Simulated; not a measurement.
# Y2Te2, r2SCAN: a self-consistent calculation at fixed positions

Program: an electronic-structure code (development build), plane waves with its own PAW datasets. The cell is a slab in vacuum. It was generated, and needn't be a real material.

## Input

Lengths are in Å, energies in eV and positions fractional. Keys for the starting density, mixing and convergence are left out.

```yaml
crystal:
  lattice:
    - [4.227126, 0.0, 0.0]
    - [-2.134988, 3.642682, 0.0]
    - [0.0, 0.0, 22.19550978]
  atoms:
    - { symbol: "Y", position: [0.757709, 0.261482, 0.46143309] }
    - { symbol: "Y", position: [0.384087, 0.541803, 0.61703966] }
    - { symbol: Te, position: [0.416708, 0.577531, 0.38296034] }
    - { symbol: Te, position: [0.096922, 0.917927, 0.53883944] }
kpoints:
  mp_grid: { grid: [5, 5, 1], shift: [0.0, 0.5, 0.0] }
magnetization:
  spin_polarized: false
scf:
  occupations: { method: gaussian, width: 0.1041 }
  lower_state_search: "off"
hamiltonian:
  pseudopotentials: { kind: paw }
  xc: r2scan
efield:
  axis: 3
  dipole_correction: true
basis:
  ecutwfc: 500
```

## Result

- Free energy: -21712.9021 eV per cell, -5428.2255 eV per atom (its zero depends on the PAW datasets)
- Energy extrapolated to zero smearing: -21712.8950 eV per cell
- Valence electrons: 54
- k-points at the start of the run: 13
- Spin: not polarised

Electrons near each atom are the smooth valence density's integral over a sphere (radii in Å: Y 1.40, Te 1.40). The spheres may overlap, only waves up to 11 Å⁻¹ are summed, and the values aren't ionic charges.

| Atom | Electrons |
|---|---|
| Y 1 | 8.91 |
| Y 2 | 8.77 |
| Te 3 | 14.19 |
| Te 4 | 14.41 |

Long-wave Fourier components of the smooth valence density, as its integral over the cell times exp(-iG·r), in electrons:

| h k l | d, Å | Re | Im |
|---|---|---|---|
| 0 0 1 | 22.195 | -45.6 | -2.19 |
| 0 0 2 | 11.098 | 25.1 | 2.72 |
| 0 0 3 | 7.399 | -3.59 | -0.71 |
| 0 0 4 | 5.549 | -9.21 | -3.19 |
| 0 0 5 | 4.439 | 10.3 | 7.04 |
| 0 0 6 | 3.699 | -3.53 | -8.89 |
| 1 -1 0 | 3.666 | 7.55 | 4.47 |
| 1 0 0 | 3.647 | -4.85 | -9.47 |
| 0 1 0 | 3.643 | -6.58 | 5.71 |
| 1 -1 1 | 3.617 | -0.15 | -0.11 |
| 1 -1 -1 | 3.617 | -10.3 | -1.96 |
| 1 0 1 | 3.599 | 3.49 | 12.3 |
| 1 0 -1 | 3.599 | -0.51 | 1.68 |
| 0 1 1 | 3.595 | 2.48 | 0.86 |

This state isn't known to be the ground state.
